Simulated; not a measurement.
# Ta4Te4Se4Ga, a composed functional: a self-consistent calculation at fixed positions

Program: an electronic-structure code (development build), plane waves with its own PAW datasets. The cell matches entry 4000751 of the Crystallography Open Database, at 1.049 times its volume per atom.

## Input

Lengths are in Å, energies in eV and positions fractional. Keys for the starting density, mixing and convergence are left out.

```yaml
crystal:
  lattice:
    - [0.0, 5.508316, 5.508316]
    - [5.508316, 0.0, 5.508316]
    - [5.508316, 5.508316, 0.0]
  atoms:
    - { symbol: Ta, position: [0.5985, 0.5985, 0.5985] }
    - { symbol: Ta, position: [0.2045, 0.5985, 0.5985] }
    - { symbol: Ta, position: [0.5985, 0.5985, 0.2045] }
    - { symbol: Ta, position: [0.5985, 0.2045, 0.5985] }
    - { symbol: Te, position: [0.86367, 0.86367, 0.86367] }
    - { symbol: Te, position: [0.40899, 0.86367, 0.86367] }
    - { symbol: Te, position: [0.86367, 0.86367, 0.40899] }
    - { symbol: Te, position: [0.86367, 0.40899, 0.86367] }
    - { symbol: Se, position: [0.36673, 0.36673, 0.36673] }
    - { symbol: Se, position: [0.89981, 0.36673, 0.36673] }
    - { symbol: Se, position: [0.36673, 0.36673, 0.89981] }
    - { symbol: Se, position: [0.36673, 0.89981, 0.36673] }
    - { symbol: Ga, position: [0.0, 0.0, 0.0] }
kpoints:
  mp_grid: { grid: [3, 3, 3], shift: [0.0, 0.0, 0.0] }
magnetization:
  spin_polarized: false
scf:
  occupations: { method: cold, width: 0.024 }
  lower_state_search: "off"
hamiltonian:
  pseudopotentials: { kind: paw }
  xc: { exchange: pbe, correlation: pbe }
basis:
  ecutwfc: 420
```

## Result

- Free energy: -93315.6254 eV per cell, -7178.1250 eV per atom (its zero depends on the PAW datasets)
- Energy extrapolated to zero smearing: -93315.6241 eV per cell
- Valence electrons: 193
- k-points at the start of the run: 4
- Spin: not polarised

Electrons near each atom are the smooth valence density's integral over a sphere (radii in Å: Ta 1.40, Te 1.40, Se 1.40, Ga 1.40). The spheres may overlap, only waves up to 11 Å⁻¹ are summed, and the values aren't ionic charges.

| Atom | Electrons |
|---|---|
| Ta 1 | 11.13 |
| Ta 2 | 11.13 |
| Ta 3 | 11.13 |
| Ta 4 | 11.13 |
| Te 5 | 14.20 |
| Te 6 | 14.20 |
| Te 7 | 14.20 |
| Te 8 | 14.20 |
| Se 9 | 15.12 |
| Se 10 | 15.12 |
| Se 11 | 15.12 |
| Se 12 | 15.12 |
| Ga 13 | 12.10 |

Long-wave Fourier components of the smooth valence density, as its integral over the cell times exp(-iG·r), in electrons:

| h k l | d, Å | Re | Im |
|---|---|---|---|
| 0 0 1 | 6.361 | -13.6 | 8.74 |
| 0 1 0 | 6.361 | -13.6 | 8.74 |
| 1 0 0 | 6.361 | -13.6 | 8.74 |
| 1 1 1 | 6.361 | -13.6 | -8.74 |
| 0 1 1 | 5.508 | 11.5 | 0.00 |
| 1 0 1 | 5.508 | 11.5 | 0.00 |
| 1 1 0 | 5.508 | 11.5 | 0.00 |
| 1 2 1 | 3.895 | 15.2 | 0.00 |
| 2 1 1 | 3.895 | 15.2 | 0.00 |
| 0 1 -1 | 3.895 | 15.2 | 0.00 |
| 1 0 -1 | 3.895 | 15.2 | 0.00 |
| 1 1 2 | 3.895 | 15.2 | 0.00 |
| 1 -1 0 | 3.895 | 15.2 | 0.00 |
| 1 1 -1 | 3.322 | 16.9 | -6.99 |

This state isn't known to be the ground state.
